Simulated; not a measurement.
# Re4Ge2P4, a composed functional: a self-consistent calculation at fixed positions

Program: an electronic-structure code (development build), plane waves with its own PAW datasets. The cell is a known structure type with other elements put in, at an estimated volume. It was generated, and needn't be a real material.

## Input

Lengths are in Å, energies in eV and positions fractional. Keys for the starting density, mixing and convergence are left out.

```yaml
crystal:
  lattice:
    - [0.0, 0.0, 5.04588766]
    - [5.75236057, -3.03844533, 2.52294383]
    - [5.75236057, 3.03844533, -2.52294383]
  atoms:
    - { symbol: Re, position: [0.3364, 0.0147, 0.6875] }
    - { symbol: Re, position: [0.6636, 0.9853, 0.3125] }
    - { symbol: Re, position: [0.1636, 0.6875, 0.0147] }
    - { symbol: Re, position: [0.8364, 0.3125, 0.9853] }
    - { symbol: Ge, position: [0.25, 0.5, 0.5] }
    - { symbol: Ge, position: [0.75, 0.5, 0.5] }
    - { symbol: P, position: [0.348, 0.7393, 0.4353] }
    - { symbol: P, position: [0.652, 0.2607, 0.5647] }
    - { symbol: P, position: [0.152, 0.4353, 0.7393] }
    - { symbol: P, position: [0.848, 0.5647, 0.2607] }
kpoints:
  mp_grid: { grid: [5, 4, 4], shift: [0.5, 0.5, 0.5] }
magnetization:
  spin_polarized: false
scf:
  occupations: { method: cold, width: 0.0245 }
  lower_state_search: "off"
hamiltonian:
  pseudopotentials: { kind: paw }
  xc: { exchange: slater, correlation: pbe }
basis:
  ecutwfc: 420
```

## Result

- Free energy: -53247.8465 eV per cell, -5324.7846 eV per atom (its zero depends on the PAW datasets)
- Energy extrapolated to zero smearing: -53247.8453 eV per cell
- Valence electrons: 108
- k-points at the start of the run: 26
- Spin: not polarised

Electrons near each atom are the smooth valence density's integral over a sphere (radii in Å: Re 1.40, Ge 1.40, P 1.39). The spheres may overlap, only waves up to 11 Å⁻¹ are summed, and the values aren't ionic charges.

| Atom | Electrons |
|---|---|
| Re 1 | 13.02 |
| Re 2 | 13.02 |
| Re 3 | 13.02 |
| Re 4 | 13.02 |
| Ge 5 | 15.86 |
| Ge 6 | 15.86 |
| P 7 | 5.84 |
| P 8 | 5.84 |
| P 9 | 5.84 |
| P 10 | 5.84 |

Long-wave Fourier components of the smooth valence density, as its integral over the cell times exp(-iG·r), in electrons:

| h k l | d, Å | Re | Im |
|---|---|---|---|
| 0 1 1 | 5.752 | 16.9 | 0.00 |
| 0 0 1 | 5.373 | -16.6 | 0.00 |
| 0 1 0 | 5.373 | -16.6 | 0.00 |
| 0 1 2 | 3.243 | -37.1 | 0.00 |
| 0 2 1 | 3.243 | -37.1 | 0.00 |
| 1 0 -2 | 3.218 | 22.8 | 0.00 |
| 1 1 1 | 3.218 | 22.8 | 0.00 |
| 1 2 0 | 3.218 | -22.8 | 0.00 |
| 1 -1 -1 | 3.218 | -22.8 | 0.00 |
| 0 1 -1 | 3.038 | 2.24 | 0.00 |
| 0 2 2 | 2.876 | -9.89 | 0.00 |
| 0 0 2 | 2.687 | 21.3 | 0.00 |
| 0 2 0 | 2.687 | 21.3 | 0.00 |
| 1 0 1 | 2.539 | 20.9 | 0.00 |

This state isn't known to be the ground state.
